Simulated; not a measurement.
# F6NiPd, r2SCAN: a self-consistent calculation at fixed positions

Program: an electronic-structure code (development build), plane waves with its own PAW datasets. The cell is a known structure type with other elements put in, then strained and with its atoms displaced. It was generated, and needn't be a real material.

## Input

Lengths are in Å, energies in eV and positions fractional. Keys for the starting density, mixing and convergence are left out.

```yaml
crystal:
  lattice:
    - [2.378519, 4.136675, -0.031136]
    - [-2.758231, 4.355902, 0.130028]
    - [-0.018844, -2.779343, 4.476641]
  atoms:
    - { symbol: F, position: [0.234118, 0.635445, 0.78584] }
    - { symbol: F, position: [0.871421, 0.292451, 0.767307] }
    - { symbol: F, position: [0.623946, 0.939264, 0.775617] }
    - { symbol: F, position: [0.753994, 0.371323, 0.20367] }
    - { symbol: F, position: [0.090338, 0.733276, 0.217071] }
    - { symbol: F, position: [0.360633, 0.097033, 0.224885] }
    - { symbol: Ni, position: [0.474737, 0.475156, 0.467519] }
    - { symbol: Pd, position: [0.006589, 0.982777, 0.984456] }
kpoints:
  mp_grid: { grid: [5, 4, 4], shift: [0.0, 0.0, 0.0] }
magnetization:
  spin_polarized: false
scf:
  occupations: { method: fermi_dirac }
  lower_state_search: "off"
hamiltonian:
  pseudopotentials: { kind: paw }
  xc: r2scan
basis:
  ecutwfc: 500
```

## Result

- Free energy: -17682.5574 eV per cell, -2210.3197 eV per atom (its zero depends on the PAW datasets)
- Energy extrapolated to zero smearing: -17682.4444 eV per cell
- Valence electrons: 78
- k-points at the start of the run: 42
- Spin: not polarised

Electrons near each atom are the smooth valence density's integral over a sphere (radii in Å: F 0.96, Ni 1.38, Pd 1.40). The spheres may overlap, only waves up to 11 Å⁻¹ are summed, and the values aren't ionic charges.

| Atom | Electrons |
|---|---|
| F 1 | 6.79 |
| F 2 | 6.69 |
| F 3 | 6.85 |
| F 4 | 6.70 |
| F 5 | 6.72 |
| F 6 | 6.85 |
| Ni 7 | 17.30 |
| Pd 8 | 19.04 |

Long-wave Fourier components of the smooth valence density, as its integral over the cell times exp(-iG·r), in electrons:

| h k l | d, Å | Re | Im |
|---|---|---|---|
| 0 0 1 | 4.502 | 6.28 | -1.55 |
| 0 1 0 | 4.404 | -0.93 | -1.79 |
| 1 1 -1 | 4.018 | 1.81 | -2.27 |
| 1 0 0 | 3.981 | 0.60 | -2.09 |
| 0 1 -1 | 3.667 | 29.1 | -0.17 |
| 1 0 -1 | 3.648 | 32.0 | -1.49 |
| 1 1 0 | 3.618 | 29.1 | 6.37 |
| 0 1 1 | 2.802 | 19.7 | 6.75 |
| 1 1 -2 | 2.616 | 22.7 | -2.54 |
| 1 0 1 | 2.584 | 18.0 | 4.44 |
| 1 2 -1 | 2.567 | 12.0 | 5.09 |
| 1 -1 0 | 2.557 | 4.69 | -3.81 |
| 2 1 -1 | 2.386 | 6.67 | 2.33 |
| 1 0 -2 | 2.320 | -4.63 | 1.27 |

This state isn't known to be the ground state.
